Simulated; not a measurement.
# YBC4N4, a composed functional: a self-consistent calculation at fixed positions

Program: an electronic-structure code (development build), plane waves with its own PAW datasets. The cell is a known structure type with other elements put in, at an estimated volume. It was generated, and needn't be a real material.

## Input

Lengths are in Å, energies in eV and positions fractional. Keys for the starting density, mixing and convergence are left out.

```yaml
crystal:
  lattice:
    - [5.789873, 0.0, 0.0]
    - [0.0, 5.789873, 0.0]
    - [0.0, 0.0, 5.789873]
  atoms:
    - { symbol: "Y", position: [0.5, 0.5, 0.5] }
    - { symbol: B, position: [0.0, 0.0, 0.0] }
    - { symbol: C, position: [0.83314, 0.16686, 0.16686] }
    - { symbol: C, position: [0.16686, 0.16686, 0.83314] }
    - { symbol: C, position: [0.16686, 0.83314, 0.16686] }
    - { symbol: C, position: [0.83314, 0.83314, 0.83314] }
    - { symbol: "N", position: [0.7129, 0.2871, 0.2871] }
    - { symbol: "N", position: [0.2871, 0.2871, 0.7129] }
    - { symbol: "N", position: [0.2871, 0.7129, 0.2871] }
    - { symbol: "N", position: [0.7129, 0.7129, 0.7129] }
kpoints:
  mp_grid: { grid: [2, 2, 2], shift: [0, 0, 0] }
magnetization:
  spin_polarized: false
scf:
  occupations: { method: fermi_dirac }
hamiltonian:
  pseudopotentials: { kind: paw }
  xc:
    exchange: hjs_pbesol
    correlation: pbesol
    exx: { coeff: 0.191, omega: 0.257 }
basis:
  ecutwfc: 420
```

## Result

The hybrid ran on the mesh above. Its free energy and density were then corrected to a 3×3×3 mesh, by adding the change that a PBEsol run showed between the two meshes.

- Free energy: -6468.0363 eV per cell, -646.8036 eV per atom (its zero depends on the PAW datasets)
- Valence electrons: 50
- k-points at the start of the run: 4
- Spin: not polarised

Electrons near each atom are the smooth valence density's integral over a sphere (radii in Å: Y 1.40, B 1.15, C 1.06, N 1.02). The spheres may overlap, only waves up to 11 Å⁻¹ are summed, and the values aren't ionic charges.

| Atom | Electrons |
|---|---|
| Y 1 | 9.32 |
| B 2 | 3.42 |
| C 3 | 4.48 |
| C 4 | 4.48 |
| C 5 | 4.48 |
| C 6 | 4.48 |
| N 7 | 5.31 |
| N 8 | 5.31 |
| N 9 | 5.31 |
| N 10 | 5.31 |

Long-wave Fourier components of the smooth valence density, as its integral over the cell times exp(-iG·r), in electrons:

| h k l | d, Å | Re | Im |
|---|---|---|---|
| 0 0 1 | 5.790 | -3.69 | 0.00 |
| 0 1 0 | 5.790 | -3.69 | 0.00 |
| 1 0 0 | 5.790 | -3.69 | 0.00 |
| 0 1 1 | 4.094 | 12.6 | 0.00 |
| 0 1 -1 | 4.094 | 12.6 | 0.00 |
| 1 0 1 | 4.094 | 12.6 | 0.00 |
| 1 0 -1 | 4.094 | 12.6 | 0.00 |
| 1 1 0 | 4.094 | 12.6 | 0.00 |
| 1 -1 0 | 4.094 | 12.6 | 0.00 |
| 1 1 1 | 3.343 | -3.35 | -20.0 |
| 1 1 -1 | 3.343 | -3.35 | 20.0 |
| 1 -1 1 | 3.343 | -3.35 | 20.0 |
| 1 -1 -1 | 3.343 | -3.35 | -20.0 |
| 0 0 2 | 2.895 | -9.48 | 0.00 |

This state isn't known to be the ground state.
